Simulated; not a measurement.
# ScRh, r2SCAN: a self-consistent calculation at fixed positions

Program: an electronic-structure code (development build), plane waves with its own PAW datasets. The cell is a known structure type with other elements put in, then strained and with its atoms displaced. It was generated, and needn't be a real material.

## Input

Lengths are in Å, energies in eV and positions fractional. Keys for the starting density, mixing and convergence are left out.

```yaml
crystal:
  lattice:
    - [3.123167, 0.008476, -0.012006]
    - [0.008476, 3.133472, 0.011354]
    - [-0.014961, 0.014148, 3.864656]
  atoms:
    - { symbol: Sc, position: [0.031459, 0.976222, 0.002229] }
    - { symbol: Rh, position: [0.451192, 0.516259, 0.491069] }
kpoints:
  mp_grid: { grid: [6, 6, 5], shift: [0.0, 0.0, 0.5] }
magnetization:
  spin_polarized: false
scf:
  occupations: { method: methfessel_paxton, width: 0.0283 }
  lower_state_search: "off"
hamiltonian:
  pseudopotentials: { kind: paw }
  xc: r2scan
basis:
  ecutwfc: 500
```

## Result

- Free energy: -8557.4721 eV per cell, -4278.7360 eV per atom (its zero depends on the PAW datasets)
- Energy extrapolated to zero smearing: -8557.4721 eV per cell
- Valence electrons: 28
- k-points at the start of the run: 92
- Spin: not polarised

Electrons near each atom are the smooth valence density's integral over a sphere (radii in Å: Sc 1.40, Rh 1.40). The spheres may overlap, only waves up to 11 Å⁻¹ are summed, and the values aren't ionic charges.

| Atom | Electrons |
|---|---|
| Sc 1 | 9.51 |
| Rh 2 | 16.17 |

Long-wave Fourier components of the smooth valence density, as the integral over the cell of the density times exp(-iG·r), in electrons:

| h k l | d, Å | Re | Im |
|---|---|---|---|
| 0 0 1 | 3.865 | -5.24 | -0.84 |
| 0 1 0 | 3.133 | -4.66 | 2.13 |
| 1 0 0 | 3.123 | -4.22 | -4.67 |
| 0 1 1 | 2.443 | 13.7 | 0.30 |
| 1 0 -1 | 2.438 | 13.4 | 1.20 |
| 0 1 -1 | 2.425 | 13.5 | -0.53 |
| 1 0 1 | 2.420 | 13.0 | 1.98 |
| 1 1 0 | 2.218 | 12.2 | 1.36 |
| 1 -1 0 | 2.206 | 11.4 | 1.51 |
| 0 0 2 | 1.932 | 10.1 | 0.59 |
| 1 -1 -1 | 1.925 | -2.18 | -3.42 |
| 1 1 -1 | 1.924 | -2.29 | -1.05 |
| 1 1 1 | 1.923 | -2.15 | -1.84 |
| 1 -1 1 | 1.907 | -1.91 | -4.09 |

This state isn't known to be the ground state.
